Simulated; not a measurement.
# Pb4Mg4Ba2, r2SCAN: a self-consistent calculation at fixed positions

Program: an electronic-structure code (development build), plane waves with its own PAW datasets. The cell is a known structure type with other elements put in, at an estimated volume, with no exact symmetry. It was generated, and needn't be a real material.

## Input

Lengths are in Å, energies in eV and positions fractional. Keys for the starting density, mixing and convergence are left out.

```yaml
crystal:
  lattice:
    - [4.88956422, -0.00920217, 0.02475765]
    - [-0.00920217, 4.69761286, -0.04259621]
    - [0.05996378, -0.10316768, 11.99622669]
  atoms:
    - { symbol: Pb, position: [0.988943, 0.521339, 0.868139] }
    - { symbol: Pb, position: [0.493347, 0.987311, 0.130005] }
    - { symbol: Mg, position: [0.990488, 0.009643, 0.00556] }
    - { symbol: Mg, position: [0.506201, 0.494928, 0.000637] }
    - { symbol: Mg, position: [0.994516, 0.498886, 0.622237] }
    - { symbol: Mg, position: [0.512001, 0.006825, 0.371872] }
    - { symbol: Ba, position: [0.984811, 0.492099, 0.252073] }
    - { symbol: Ba, position: [0.493882, 0.992243, 0.744285] }
    - { symbol: Pb, position: [0.012453, 0.992272, 0.49806] }
    - { symbol: Pb, position: [0.489797, 0.499935, 0.500933] }
kpoints:
  mp_grid: { grid: [4, 4, 2], shift: [0.5, 0.0, 0.0] }
magnetization:
  spin_polarized: false
scf:
  occupations: { method: methfessel_paxton, width: 0.0116 }
  lower_state_search: "off"
hamiltonian:
  pseudopotentials: { kind: paw }
  xc: r2scan
basis:
  ecutwfc: 500
```

## Result

- Free energy: -67322.3364 eV per cell, -6732.2336 eV per atom (its zero depends on the PAW datasets)
- Energy extrapolated to zero smearing: -67322.3364 eV per cell
- Valence electrons: 116
- k-points at the start of the run: 16
- Spin: not polarised

Electrons near each atom are the smooth valence density's integral over a sphere (radii in Å: Pb 1.40, Mg 1.40, Ba 1.40). The spheres may overlap, only waves up to 11 Å⁻¹ are summed, and the values aren't ionic charges.

| Atom | Electrons |
|---|---|
| Pb 1 | 12.26 |
| Pb 2 | 12.30 |
| Mg 3 | 8.95 |
| Mg 4 | 8.95 |
| Mg 5 | 9.05 |
| Mg 6 | 9.03 |
| Ba 7 | 7.37 |
| Ba 8 | 7.37 |
| Pb 9 | 12.24 |
| Pb 10 | 12.24 |

Long-wave Fourier components of the smooth valence density, as its integral over the cell times exp(-iG·r), in electrons:

| h k l | d, Å | Re | Im |
|---|---|---|---|
| 0 0 1 | 11.994 | -3.27 | -0.61 |
| 0 0 2 | 5.997 | 24.9 | -0.89 |
| 1 0 0 | 4.889 | -0.05 | 0.89 |
| 0 1 0 | 4.697 | 0.03 | 1.60 |
| 1 0 1 | 4.544 | -0.01 | 16.8 |
| 1 0 -1 | 4.512 | -0.40 | -13.1 |
| 0 1 -1 | 4.400 | 1.42 | 16.3 |
| 0 1 1 | 4.348 | -0.98 | -15.2 |
| 0 0 3 | 3.998 | -6.58 | -0.72 |
| 1 0 2 | 3.808 | -1.01 | 2.61 |
| 1 0 -2 | 3.771 | 1.67 | -4.23 |
| 0 1 -2 | 3.730 | -0.16 | 3.09 |
| 0 1 2 | 3.667 | -0.63 | -3.75 |
| 1 -1 0 | 3.394 | -8.13 | -1.68 |

This state isn't known to be the ground state.
